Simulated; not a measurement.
# Re3Se4, a composed functional: a self-consistent calculation at fixed positions

Program: an electronic-structure code (development build), plane waves with its own PAW datasets. The cell is a known structure type with other elements put in, at an estimated volume. It was generated, and needn't be a real material.

## Input

Lengths are in Å, energies in eV and positions fractional. Keys for the starting density, mixing and convergence are left out.

```yaml
crystal:
  lattice:
    - [0.0, 3.49386278, 0.0]
    - [6.70615161, -1.7469319, 0.0]
    - [2.7045926, 0.0, -5.62977186]
  atoms:
    - { symbol: Re, position: [0.744, 0.488, 0.303] }
    - { symbol: Re, position: [0.256, 0.512, 0.697] }
    - { symbol: Re, position: [0.0, 0.0, 0.0] }
    - { symbol: Se, position: [0.113, 0.226, 0.547] }
    - { symbol: Se, position: [0.887, 0.774, 0.453] }
    - { symbol: Se, position: [0.64, 0.28, 0.028] }
    - { symbol: Se, position: [0.36, 0.72, 0.972] }
kpoints:
  mp_grid: { grid: [5, 3, 3], shift: [0.5, 0.0, 0.5] }
magnetization:
  spin_polarized: false
scf:
  occupations: { method: fermi_dirac, width: 0.0872 }
  lower_state_search: "off"
hamiltonian:
  pseudopotentials: { kind: paw }
  xc: { exchange: r2scan, correlation: pbesol }
basis:
  ecutwfc: 500
```

## Result

- Free energy: -54615.6957 eV per cell, -7802.2422 eV per atom (its zero depends on the PAW datasets)
- Energy extrapolated to zero smearing: -54615.6255 eV per cell
- Valence electrons: 109
- k-points at the start of the run: 23
- Spin: not polarised

Electrons near each atom are the smooth valence density's integral over a sphere (radii in Å: Re 1.40, Se 1.40). The spheres may overlap, only waves up to 11 Å⁻¹ are summed, and the values aren't ionic charges.

| Atom | Electrons |
|---|---|
| Re 1 | 13.74 |
| Re 2 | 13.74 |
| Re 3 | 13.62 |
| Se 4 | 15.42 |
| Se 5 | 15.42 |
| Se 6 | 15.31 |
| Se 7 | 15.31 |

Long-wave Fourier components of the smooth valence density, as its integral over the cell times exp(-iG·r), in electrons:

| h k l | d, Å | Re | Im |
|---|---|---|---|
| 0 1 0 | 6.045 | -13.7 | 0.00 |
| 0 0 1 | 5.630 | 5.05 | 0.00 |
| 0 1 1 | 5.466 | 12.6 | 0.00 |
| 0 1 -1 | 3.443 | 6.47 | 0.00 |
| 1 0 0 | 3.357 | 11.3 | 0.00 |
| 1 -1 0 | 3.357 | 11.3 | 0.00 |
| 0 2 1 | 3.331 | 9.25 | 0.00 |
| 0 1 2 | 3.121 | 1.78 | 0.00 |
| 1 0 1 | 3.049 | 1.80 | 0.00 |
| 1 -1 -1 | 3.049 | 1.80 | 0.00 |
| 0 2 0 | 3.022 | -16.3 | 0.00 |
| 0 0 2 | 2.815 | 32.5 | 0.00 |
| 1 -1 1 | 2.742 | -40.6 | 0.00 |
| 1 0 -1 | 2.742 | -40.6 | 0.00 |

This state isn't known to be the ground state.
